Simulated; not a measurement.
# Si2Cu4O8, PBE +U: a self-consistent calculation at fixed positions

Program: an electronic-structure code (development build), plane waves with its own PAW datasets. The cell is a known structure type with other elements put in, at an estimated volume. It was generated, and needn't be a real material.

## Input

Lengths are in Å, energies in eV and positions fractional. Keys for the starting density, mixing and convergence are left out.

```yaml
crystal:
  lattice:
    - [0.0, 5.53487169, 0.0]
    - [4.83699635, -2.76743585, 0.0]
    - [0.0, 0.0, -4.68779488]
  atoms:
    - { symbol: Si, position: [0.333, 0.666, 0.1013] }
    - { symbol: Si, position: [0.667, 0.334, 0.8987] }
    - { symbol: Cu, position: [0.0, 0.0, 0.0], spin: 1.0 }
    - { symbol: Cu, position: [0.5, 0.0, 0.5], spin: 1.0 }
    - { symbol: Cu, position: [0.5, 0.5, 0.5], spin: 1.0 }
    - { symbol: Cu, position: [0.0, 0.5, 0.5], spin: 1.0 }
    - { symbol: O, position: [0.8194, 0.6388, 0.778] }
    - { symbol: O, position: [0.1806, 0.3612, 0.222] }
    - { symbol: O, position: [0.3341, 0.6682, 0.7647] }
    - { symbol: O, position: [0.6659, 0.3318, 0.2353] }
    - { symbol: O, position: [0.3611, 0.1816, 0.7747] }
    - { symbol: O, position: [0.1795, 0.8184, 0.2253] }
    - { symbol: O, position: [0.6389, 0.8184, 0.2253] }
    - { symbol: O, position: [0.8205, 0.1816, 0.7747] }
kpoints:
  mp_grid: { grid: [4, 4, 4], shift: [0.0, 0.5, 0.5] }
magnetization:
  spin_polarized: true
scf:
  occupations: { method: fermi_dirac, width: 0.0389 }
hamiltonian:
  pseudopotentials: { kind: paw }
  xc: pbe
  hubbard:
    projectors: all-electron-ortho-atomic
    sites: [{ species: Cu, l: d, u: 2.26, j: 0.48 }]
basis:
  ecutwfc: 420
```

## Result

- Free energy: -32305.5994 eV per cell, -2307.5428 eV per atom (its zero depends on the PAW datasets)
- Energy extrapolated to zero smearing: -32305.5833 eV per cell
- Valence electrons: 132
- k-points at the start of the run: 20
- Spin: collinear
- Total spin moment of the cell: about 4.0 μB

Electrons near each atom are the smooth valence density's integral over a sphere (radii in Å: Si 1.40, Cu 1.40, O 0.95). The spheres may overlap, only waves up to 11 Å⁻¹ are summed, and the values aren't ionic charges. The spin moments are the program's own, from other spheres that don't overlap.

| Atom | Electrons | Spin moment, μB |
|---|---|---|
| Si 1 | 8.52 | 0.00 |
| Si 2 | 8.52 | 0.00 |
| Cu 3 | 18.96 | 0.64 |
| Cu 4 | 19.36 | 0.61 |
| Cu 5 | 19.37 | 0.61 |
| Cu 6 | 19.37 | 0.61 |
| O 7 | 5.91 | 0.17 |
| O 8 | 5.91 | 0.17 |
| O 9 | 5.94 | 0.14 |
| O 10 | 5.94 | 0.14 |
| O 11 | 5.91 | 0.17 |
| O 12 | 5.91 | 0.17 |
| O 13 | 5.91 | 0.17 |
| O 14 | 5.91 | 0.17 |

Long-wave Fourier components of the smooth valence density, as its integral over the cell times exp(-iG·r), in electrons:

| h k l | d, Å | Re | Im |
|---|---|---|---|
| 0 1 0 | 4.837 | -5.55 | 0.00 |
| 1 0 0 | 4.804 | -5.44 | 0.00 |
| 1 -1 0 | 4.804 | -5.44 | 0.00 |
| 0 0 1 | 4.688 | -23.7 | 0.00 |
| 0 1 1 | 3.366 | 32.0 | 0.00 |
| 0 1 -1 | 3.366 | 26.0 | 0.00 |
| 1 0 1 | 3.355 | 26.2 | 0.00 |
| 1 0 -1 | 3.355 | 32.1 | 0.00 |
| 1 -1 1 | 3.355 | 32.1 | 0.00 |
| 1 -1 -1 | 3.355 | 26.2 | 0.00 |
| 1 1 0 | 2.786 | 2.21 | 0.00 |
| 1 -2 0 | 2.786 | 2.21 | 0.00 |
| 2 -1 0 | 2.767 | 2.14 | 0.00 |
| 0 2 0 | 2.418 | 36.2 | 0.00 |

This state isn't known to be the ground state.
